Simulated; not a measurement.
# O8Si4H4, r2SCAN: a self-consistent calculation at fixed positions

Program: an electronic-structure code (development build), plane waves with its own PAW datasets. The cell is a known structure type with other elements put in, then strained and with its atoms displaced. It was generated, and needn't be a real material.

## Input

Lengths are in Å, energies in eV and positions fractional. Keys for the starting density, mixing and convergence are left out.

```yaml
crystal:
  lattice:
    - [5.849526, 0.073973, 0.00831]
    - [0.083108, 6.457321, 0.031474]
    - [-2.615477, -0.007551, 5.325562]
  atoms:
    - { symbol: O, position: [0.332713, 0.598607, 0.177817] }
    - { symbol: O, position: [0.660206, 0.118197, 0.312074] }
    - { symbol: O, position: [0.665283, 0.396701, 0.823035] }
    - { symbol: O, position: [0.336899, 0.889022, 0.681851] }
    - { symbol: O, position: [0.159596, 0.401322, 0.804906] }
    - { symbol: O, position: [0.831183, 0.88896, 0.705101] }
    - { symbol: O, position: [0.832081, 0.61774, 0.211626] }
    - { symbol: O, position: [0.152521, 0.098097, 0.293785] }
    - { symbol: Si, position: [0.378245, 0.512532, 0.006096] }
    - { symbol: Si, position: [0.661477, 0.998687, 0.501805] }
    - { symbol: Si, position: [0.652959, 0.499415, 0.008324] }
    - { symbol: Si, position: [0.359766, 0.000538, 0.518753] }
    - { symbol: H, position: [0.984536, 0.420557, 0.821081] }
    - { symbol: H, position: [0.014431, 0.891531, 0.723161] }
    - { symbol: H, position: [0.99616, 0.58685, 0.20289] }
    - { symbol: H, position: [0.006061, 0.098708, 0.317229] }
kpoints:
  mp_grid: { grid: [4, 3, 4], shift: [0.0, 0.5, 0.5] }
magnetization:
  spin_polarized: false
scf:
  occupations: { method: fermi_dirac }
  lower_state_search: "off"
hamiltonian:
  pseudopotentials: { kind: paw }
  xc: r2scan
basis:
  ecutwfc: 500
```

## Result

- Free energy: -7145.5295 eV per cell, -446.5956 eV per atom (its zero depends on the PAW datasets)
- Energy extrapolated to zero smearing: -7145.5295 eV per cell
- Valence electrons: 68
- k-points at the start of the run: 24
- Spin: not polarised

Electrons near each atom are the smooth valence density's integral over a sphere (radii in Å: O 0.95, Si 1.40, H 0.66). The spheres may overlap, only waves up to 11 Å⁻¹ are summed, and the values aren't ionic charges.

| Atom | Electrons |
|---|---|
| O 1 | 6.08 |
| O 2 | 5.98 |
| O 3 | 6.04 |
| O 4 | 6.11 |
| O 5 | 5.99 |
| O 6 | 6.15 |
| O 7 | 6.11 |
| O 8 | 6.14 |
| Si 9 | 8.55 |
| Si 10 | 8.67 |
| Si 11 | 8.81 |
| Si 12 | 8.60 |
| H 13 | 0.79 |
| H 14 | 0.87 |
| H 15 | 0.95 |
| H 16 | 1.16 |

Long-wave Fourier components of the smooth valence density, as its integral over the cell times exp(-iG·r), in electrons:

| h k l | d, Å | Re | Im |
|---|---|---|---|
| 0 1 0 | 6.455 | -0.58 | 0.83 |
| 0 0 1 | 5.329 | 0.77 | -0.22 |
| 1 0 0 | 5.253 | -3.32 | 0.75 |
| 1 0 -1 | 4.997 | -0.60 | 0.07 |
| 1 1 0 | 4.130 | 0.95 | 0.12 |
| 0 1 1 | 4.129 | -20.5 | -0.18 |
| 0 1 -1 | 4.090 | -18.8 | -0.31 |
| 1 -1 0 | 4.021 | -0.01 | -0.17 |
| 1 1 -1 | 3.984 | 4.96 | 1.07 |
| 1 -1 -1 | 3.920 | 5.69 | 1.54 |
| 0 2 0 | 3.228 | 14.6 | -0.22 |
| 1 0 1 | 3.118 | -0.07 | -0.44 |
| 1 0 -2 | 2.958 | -2.11 | -1.88 |
| 2 0 -1 | 2.919 | 0.49 | -0.12 |

This state isn't known to be the ground state.
